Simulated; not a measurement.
# KF6RhRb2, PBE: a self-consistent calculation at fixed positions

Program: an electronic-structure code (development build), plane waves with its own PAW datasets. The cell matches entry 1539954 of the Crystallography Open Database, at 1.045 times its volume per atom.

## Input

Lengths are in Å, energies in eV and positions fractional. Keys for the starting density, mixing and convergence are left out.

```yaml
crystal:
  lattice:
    - [0.0, 4.503043, 4.503043]
    - [4.503043, 0.0, 4.503043]
    - [4.503043, 4.503043, 0.0]
  atoms:
    - { symbol: K, position: [0.5, 0.5, 0.5] }
    - { symbol: F, position: [0.776, 0.224, 0.224] }
    - { symbol: F, position: [0.224, 0.776, 0.224] }
    - { symbol: F, position: [0.224, 0.776, 0.776] }
    - { symbol: F, position: [0.776, 0.224, 0.776] }
    - { symbol: F, position: [0.224, 0.224, 0.776] }
    - { symbol: F, position: [0.776, 0.776, 0.224] }
    - { symbol: Rh, position: [0.0, 0.0, 0.0] }
    - { symbol: Rb, position: [0.25, 0.25, 0.25] }
    - { symbol: Rb, position: [0.75, 0.75, 0.75] }
kpoints:
  mp_grid: { grid: [4, 4, 4], shift: [0.0, 0.0, 0.0] }
magnetization:
  spin_polarized: false
scf:
  occupations: { method: fermi_dirac }
  lower_state_search: "off"
hamiltonian:
  pseudopotentials: { kind: paw }
  xc: pbe
total_charge: 1
basis:
  ecutwfc: 420
```

## Result

- Free energy: -19336.6652 eV per cell, -1933.6665 eV per atom (its zero depends on the PAW datasets)
- Energy extrapolated to zero smearing: -19336.5328 eV per cell
- Valence electrons: 85
- k-points at the start of the run: 8
- Spin: not polarised

Electrons near each atom are the smooth valence density's integral over a sphere (radii in Å: K 1.40, F 0.96, Rh 1.40, Rb 1.40). The spheres may overlap, only waves up to 11 Å⁻¹ are summed, and the values aren't ionic charges.

| Atom | Electrons |
|---|---|
| K 1 | 7.91 |
| F 2 | 6.63 |
| F 3 | 6.63 |
| F 4 | 6.63 |
| F 5 | 6.63 |
| F 6 | 6.63 |
| F 7 | 6.63 |
| Rh 8 | 16.20 |
| Rb 9 | 7.42 |
| Rb 10 | 7.42 |

Long-wave Fourier components of the smooth valence density, as its integral over the cell times exp(-iG·r), in electrons:

| h k l | d, Å | Re | Im |
|---|---|---|---|
| 0 0 1 | 5.200 | 13.2 | 0.00 |
| 0 1 0 | 5.200 | 13.2 | 0.00 |
| 1 0 0 | 5.200 | 13.2 | 0.00 |
| 1 1 1 | 5.200 | 13.2 | 0.00 |
| 0 1 1 | 4.503 | 21.0 | 0.00 |
| 1 0 1 | 4.503 | 21.0 | 0.00 |
| 1 1 0 | 4.503 | 21.0 | 0.00 |
| 0 1 -1 | 3.184 | 15.1 | 0.00 |
| 1 0 -1 | 3.184 | 15.1 | 0.00 |
| 1 1 2 | 3.184 | 15.1 | 0.00 |
| 1 2 1 | 3.184 | 15.1 | 0.00 |
| 1 -1 0 | 3.184 | 15.1 | 0.00 |
| 2 1 1 | 3.184 | 15.1 | 0.00 |
| 0 1 2 | 2.715 | 3.43 | 0.00 |

This state isn't known to be the ground state.
